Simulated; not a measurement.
# O8TaRb2S, r2SCAN: a self-consistent calculation at fixed positions

Program: an electronic-structure code (development build), plane waves with its own PAW datasets. The cell is a crystal's, with a point defect. It was generated, and needn't be a real material.

## Input

Lengths are in Å, energies in eV and positions fractional. Keys for the starting density, mixing and convergence are left out.

```yaml
crystal:
  lattice:
    - [-3.383252, 3.383084, 3.891677]
    - [3.40936, -3.35563, 3.8905]
    - [3.394807, 3.367185, -3.867659]
  atoms:
    - { symbol: O, position: [0.328475, 0.335473, 0.26784] }
    - { symbol: O, position: [0.664939, 0.945916, 0.017864] }
    - { symbol: O, position: [0.082856, 0.063745, 0.734032] }
    - { symbol: O, position: [0.943179, 0.672679, 0.018761] }
    - { symbol: Ta, position: [0.991728, 0.00187, 0.99908] }
    - { symbol: Rb, position: [0.496037, 0.479613, 0.988726] }
    - { symbol: O, position: [0.298932, 0.290176, 0.445504] }
    - { symbol: O, position: [0.746063, 0.167729, 0.018218] }
    - { symbol: O, position: [0.856687, 0.849373, 0.580214] }
    - { symbol: O, position: [0.160879, 0.720514, 0.0041] }
    - { symbol: Rb, position: [0.746129, 0.252475, 0.497039] }
    - { symbol: S, position: [0.249465, 0.752881, 0.498654] }
kpoints:
  mp_grid: { grid: [4, 4, 4], shift: [0.0, 0.5, 0.5] }
magnetization:
  spin_polarized: false
scf:
  occupations: { method: gaussian, width: 0.0165 }
  lower_state_search: "off"
hamiltonian:
  pseudopotentials: { kind: paw }
  xc: r2scan
basis:
  ecutwfc: 500
```

## Result

- Free energy: -21943.0762 eV per cell, -1828.5897 eV per atom (its zero depends on the PAW datasets)
- Energy extrapolated to zero smearing: -21943.0746 eV per cell
- Valence electrons: 85
- k-points at the start of the run: 32
- Spin: not polarised

Electrons near each atom are the smooth valence density's integral over a sphere (radii in Å: O 0.95, Ta 1.40, Rb 1.40, S 1.32). The spheres may overlap, only waves up to 11 Å⁻¹ are summed, and the values aren't ionic charges.

| Atom | Electrons |
|---|---|
| O 1 | 5.98 |
| O 2 | 5.88 |
| O 3 | 5.88 |
| O 4 | 5.84 |
| Ta 5 | 11.66 |
| Rb 6 | 7.54 |
| O 7 | 5.94 |
| O 8 | 5.89 |
| O 9 | 5.87 |
| O 10 | 5.81 |
| Rb 11 | 7.54 |
| S 12 | 4.82 |

Long-wave Fourier components of the smooth valence density, as its integral over the cell times exp(-iG·r), in electrons:

| h k l | d, Å | Re | Im |
|---|---|---|---|
| 0 1 0 | 5.139 | 11.3 | -3.47 |
| 1 0 0 | 5.117 | 11.7 | 1.43 |
| 1 0 -1 | 5.105 | 11.1 | -1.15 |
| 0 1 -1 | 5.081 | 11.6 | 1.46 |
| 0 0 1 | 4.800 | 15.3 | -0.80 |
| 1 -1 0 | 4.784 | 14.8 | -0.81 |
| 1 1 -1 | 3.891 | 2.50 | -0.09 |
| 1 -1 -1 | 3.402 | -0.29 | -0.78 |
| 1 -1 1 | 3.375 | 1.61 | 3.05 |
| 1 1 0 | 3.037 | 13.1 | 18.5 |
| 2 0 -1 | 3.019 | 10.4 | -16.1 |
| 0 2 -1 | 3.018 | 11.4 | -17.4 |
| 1 1 -2 | 3.008 | 11.1 | 16.2 |
| 0 1 1 | 2.842 | -0.44 | 14.7 |

This state isn't known to be the ground state.
